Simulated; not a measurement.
# Si2HoCr2, PBE: a self-consistent calculation at fixed positions

Program: an electronic-structure code (development build), plane waves with its own PAW datasets. The cell is strained, with displaced atoms. It was generated, and needn't be a real material.

## Input

Lengths are in Å, energies in eV and positions fractional. Keys for the starting density, mixing and convergence are left out.

```yaml
crystal:
  lattice:
    - [-0.160225, 3.994848, -0.055697]
    - [3.994121, -0.160225, -0.15721]
    - [2.131082, 1.993176, -5.414553]
  atoms:
    - { symbol: Si, position: [0.363421, 0.399252, 0.293081], spin: 0.0 }
    - { symbol: Si, position: [0.650445, 0.648221, 0.721003], spin: 0.0 }
    - { symbol: Ho, position: [0.066746, 0.055992, 0.012727], spin: 4.0 }
    - { symbol: Cr, position: [0.725501, 0.189092, 0.559061], spin: -3.0 }
    - { symbol: Cr, position: [0.29693, 0.743013, 0.490499], spin: 3.0 }
kpoints:
  mp_grid: { grid: [5, 5, 4], shift: [0.5, 0.0, 0.5] }
magnetization:
  spin_polarized: true
scf:
  occupations: { method: fermi_dirac }
hamiltonian:
  pseudopotentials: { kind: paw }
  xc: pbe
basis:
  ecutwfc: 420
```

## Result

- Free energy: -19345.9234 eV per cell, -3869.1847 eV per atom (its zero depends on the PAW datasets)
- Energy extrapolated to zero smearing: -19345.8152 eV per cell
- Valence electrons: 57
- k-points at the start of the run: 50
- Spin: collinear
- Total spin moment of the cell: about 3.9 μB

Electrons near each atom are the smooth valence density's integral over a sphere (radii in Å: Si 1.40, Ho 1.40, Cr 1.40). The spheres may overlap, only waves up to 11 Å⁻¹ are summed, and the values aren't ionic charges. The spin moments are the program's own, from other spheres that don't overlap.

| Atom | Electrons | Spin moment, μB |
|---|---|---|
| Si 1 | 3.80 | -0.01 |
| Si 2 | 4.25 | 0.00 |
| Ho 3 | 18.86 | 3.61 |
| Cr 4 | 13.94 | -0.94 |
| Cr 5 | 13.88 | 1.21 |

Long-wave Fourier components of the smooth valence density, as its integral over the cell times exp(-iG·r), in electrons:

| h k l | d, Å | Re | Im |
|---|---|---|---|
| 0 0 1 | 5.293 | -7.11 | 2.35 |
| 0 1 1 | 3.825 | 13.2 | -6.12 |
| 1 0 1 | 3.770 | 11.4 | -7.30 |
| 1 0 0 | 3.688 | 6.96 | -5.80 |
| 0 1 0 | 3.625 | 15.4 | -4.11 |
| 1 -1 0 | 2.936 | -2.43 | 4.62 |
| 0 1 2 | 2.752 | 8.12 | -6.25 |
| 1 1 1 | 2.705 | -7.43 | -9.60 |
| 1 0 2 | 2.686 | 15.1 | -8.30 |
| 0 0 2 | 2.647 | 25.6 | -6.62 |
| 1 -1 -1 | 2.608 | 27.9 | -2.09 |
| 1 0 -1 | 2.599 | 19.8 | -3.40 |
| 0 1 -1 | 2.538 | 6.72 | -5.62 |
| 1 -1 1 | 2.530 | 26.2 | -8.71 |

This state isn't known to be the ground state. An open f shell has many self-consistent states, and a run often ends in a higher one.
